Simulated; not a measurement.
# Ti2As2Te2, PBE0: a self-consistent calculation at fixed positions

Program: an electronic-structure code (development build), plane waves with its own PAW datasets. The cell is strained, with displaced atoms. It was generated, and needn't be a real material.

## Input

Lengths are in Å, energies in eV and positions fractional. Keys for the starting density, mixing and convergence are left out.

```yaml
crystal:
  lattice:
    - [-0.069102, 5.205217, -0.050806]
    - [3.514823, -0.047037, 0.012821]
    - [1.699907, 2.641007, -6.155145]
  atoms:
    - { symbol: Ti, position: [0.068643, 0.585865, 0.783915], spin: 1.0 }
    - { symbol: Ti, position: [0.864982, 0.304503, 0.275542], spin: -1.0 }
    - { symbol: As, position: [0.249825, 0.00202, 0.981525] }
    - { symbol: As, position: [0.744682, 0.908393, 0.997719] }
    - { symbol: Te, position: [0.286299, 0.346774, 0.379347] }
    - { symbol: Te, position: [0.640167, 0.649087, 0.585835] }
kpoints:
  mp_grid: { grid: [2, 3, 2], shift: [0, 0, 0] }
magnetization:
  spin_polarized: true
scf:
  occupations: { method: fermi_dirac, width: 0.1133 }
hamiltonian:
  pseudopotentials: { kind: paw }
  xc: pbe0
basis:
  ecutwfc: 420
```

## Result

The hybrid ran on the mesh above. Its free energy and density were then corrected to a 4×5×3 mesh, by adding the change that a PBE run showed between the two meshes.

- Free energy: -28682.4600 eV per cell, -4780.4100 eV per atom (its zero depends on the PAW datasets)
- Valence electrons: 86
- k-points at the start of the run: 8
- Spin: collinear
- Total spin moment of the cell: about -0.5 μB

Electrons near each atom are the smooth valence density's integral over a sphere (radii in Å: Ti 1.40, As 1.40, Te 1.40). The spheres may overlap, only waves up to 11 Å⁻¹ are summed, and the values aren't ionic charges. The spin moments are the program's own, from other spheres that don't overlap.

| Atom | Electrons | Spin moment, μB |
|---|---|---|
| Ti 1 | 11.15 | -0.01 |
| Ti 2 | 11.09 | -0.04 |
| As 3 | 14.23 | -0.10 |
| As 4 | 14.35 | -0.09 |
| Te 5 | 14.26 | -0.03 |
| Te 6 | 14.36 | -0.03 |

Long-wave Fourier components of the smooth valence density, as its integral over the cell times exp(-iG·r), in electrons:

| h k l | d, Å | Re | Im |
|---|---|---|---|
| 0 0 1 | 6.135 | 5.43 | -0.74 |
| 1 0 1 | 4.824 | 8.28 | -1.28 |
| 1 0 0 | 4.757 | 3.78 | 0.63 |
| 0 1 0 | 3.384 | -1.63 | 2.18 |
| 0 1 1 | 3.372 | 6.73 | 5.08 |
| 1 0 2 | 3.247 | 3.55 | 8.78 |
| 1 0 -1 | 3.185 | 8.17 | -1.19 |
| 0 0 2 | 3.068 | 11.5 | 9.20 |
| 1 -1 0 | 2.949 | 9.37 | 4.40 |
| 1 1 1 | 2.877 | -2.34 | -1.04 |
| 1 -1 1 | 2.675 | -2.48 | -5.85 |
| 0 1 -1 | 2.675 | 41.6 | 7.30 |
| 0 1 2 | 2.656 | 34.3 | 9.35 |
| 1 -1 -1 | 2.640 | -14.1 | -3.18 |

This state isn't known to be the ground state.
